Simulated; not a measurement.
# BF4, PBE: a self-consistent calculation at fixed positions

Program: an electronic-structure code (development build), plane waves with its own PAW datasets. The cell is a known structure type with other elements put in, then strained and with its atoms displaced. It was generated, and needn't be a real material.

## Input

Lengths are in Å, energies in eV and positions fractional. Keys for the starting density, mixing and convergence are left out.

```yaml
crystal:
  lattice:
    - [-2.558371, 2.584659, 2.581994]
    - [2.552355, -2.520283, 2.511603]
    - [2.578443, 2.540355, -2.517618]
  atoms:
    - { symbol: B, position: [0.021892, 0.051786, 0.009744] }
    - { symbol: F, position: [0.331866, 0.334772, 0.329983] }
    - { symbol: F, position: [0.653984, 0.992625, 0.99789] }
    - { symbol: F, position: [0.98031, 0.995872, 0.64213] }
    - { symbol: F, position: [0.02443, 0.669123, 0.011429] }
kpoints:
  mp_grid: { grid: [5, 5, 5], shift: [0.5, 0.5, 0.5] }
magnetization:
  spin_polarized: false
scf:
  occupations: { method: fermi_dirac }
  lower_state_search: "off"
hamiltonian:
  pseudopotentials: { kind: paw }
  xc: pbe
basis:
  ecutwfc: 420
```

## Result

- Free energy: -3387.8978 eV per cell, -677.5796 eV per atom (its zero depends on the PAW datasets)
- Energy extrapolated to zero smearing: -3387.7891 eV per cell
- Valence electrons: 31
- k-points at the start of the run: 63
- Spin: not polarised

Electrons near each atom are the smooth valence density's integral over a sphere (radii in Å: B 1.15, F 0.96). The spheres may overlap, only waves up to 11 Å⁻¹ are summed, and the values aren't ionic charges.

| Atom | Electrons |
|---|---|
| B 1 | 4.42 |
| F 2 | 6.75 |
| F 3 | 6.60 |
| F 4 | 6.64 |
| F 5 | 6.52 |

Long-wave Fourier components of the smooth valence density, as its integral over the cell times exp(-iG·r), in electrons:

| h k l | d, Å | Re | Im |
|---|---|---|---|
| 1 0 0 | 3.658 | 6.72 | -0.66 |
| 0 0 1 | 3.640 | 6.50 | -1.01 |
| 1 0 -1 | 3.619 | 6.67 | -0.77 |
| 1 -1 0 | 3.611 | 6.33 | 1.29 |
| 0 1 0 | 3.610 | 7.14 | 0.03 |
| 0 1 -1 | 3.567 | 6.21 | -0.11 |
| 1 -1 -1 | 2.565 | -9.54 | 0.49 |
| 1 -1 1 | 2.562 | -10.8 | -0.27 |
| 1 1 -1 | 2.546 | -9.10 | -0.36 |
| 1 0 1 | 2.113 | -3.11 | 8.86 |
| 0 1 1 | 2.104 | -2.01 | 10.6 |
| 2 -1 0 | 2.103 | -2.10 | -9.41 |
| 1 1 0 | 2.102 | -1.52 | 11.2 |
| 2 0 -1 | 2.100 | -0.85 | -12.3 |

This state isn't known to be the ground state.
